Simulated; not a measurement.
# FeNi, PBE: a self-consistent calculation at fixed positions

Program: an electronic-structure code (development build), plane waves with its own PAW datasets. The cell is a known structure type with other elements put in, at an estimated volume, with no exact symmetry. It was generated, and needn't be a real material.

## Input

Lengths are in Å, energies in eV and positions fractional. Keys for the starting density, mixing and convergence are left out.

```yaml
crystal:
  lattice:
    - [2.56227856, -0.02345913, 0.04715038]
    - [0.01571427, 2.43398682, 0.00355163]
    - [0.05362146, 0.1160774, 3.39087242]
  atoms:
    - { symbol: Fe, position: [0.999452345, 0.043330168, 0.989455053], spin: 3.5, spin_axis: [0.62623, -0.77777, -0.05393] }
    - { symbol: Ni, position: [0.511638499, 0.531604858, 0.516488319], spin: 1.75, spin_axis: [-0.08659, 0.62684, -0.77432] }
kpoints:
  mp_grid: { grid: [7, 7, 5], shift: [0.5, 0.0, 0.5] }
magnetization:
  noncollinear: true
  spin_orbit: false
scf:
  occupations: { method: fermi_dirac, width: 0.1155 }
hamiltonian:
  pseudopotentials: { kind: paw }
  xc: pbe
basis:
  ecutwfc: 420
```

## Result

The moments were held by a constraint that the input above leaves out: spin_locking {"lock_directions": true}.

- Free energy: -10320.0010 eV per cell, -5160.0005 eV per atom (its zero depends on the PAW datasets)
- Energy extrapolated to zero smearing: -10319.9327 eV per cell
- Valence electrons: 34
- k-points at the start of the run: 123
- Spin: spinor wavefunctions
- Total spin moment of the cell: about (1.5, -1.8, -0.1) μB

Electrons near each atom are the smooth valence density's integral over a sphere (radii in Å: Fe 1.40, Ni 1.38). The spheres may overlap, only waves up to 11 Å⁻¹ are summed, and the values aren't ionic charges. The spin moments are the program's own, under a smooth weight round each atom that overlaps its neighbours', so an atom can show some of a neighbour's spin and they needn't add up to the total.

| Atom | Electrons | Spin moment (x, y, z), μB |
|---|---|---|
| Fe 1 | 16.16 | 1.42, -1.76, -0.12 |
| Ni 2 | 18.24 | 0.04, -0.05, 0.00 |

Long-wave Fourier components of the smooth valence density, as its integral over the cell times exp(-iG·r), in electrons:

| h k l | d, Å | Re | Im |
|---|---|---|---|
| 0 0 1 | 3.389 | -2.12 | 2.30 |
| 1 0 0 | 2.561 | -2.15 | 0.95 |
| 0 1 0 | 2.433 | -2.31 | -0.28 |
| 1 0 1 | 2.078 | 19.2 | -1.29 |
| 1 0 -1 | 2.011 | 18.8 | -0.21 |
| 0 1 1 | 2.011 | 18.2 | -4.83 |
| 0 1 -1 | 1.943 | 17.8 | -3.66 |
| 1 -1 0 | 1.767 | 16.3 | 3.15 |
| 1 1 0 | 1.760 | 15.9 | -4.42 |
| 0 0 2 | 1.695 | 15.7 | -0.92 |
| 1 1 1 | 1.595 | -1.47 | 1.77 |
| 1 -1 -1 | 1.569 | -1.84 | -0.55 |
| 1 -1 1 | 1.565 | -2.27 | 1.92 |
| 1 1 -1 | 1.532 | -2.12 | -0.66 |
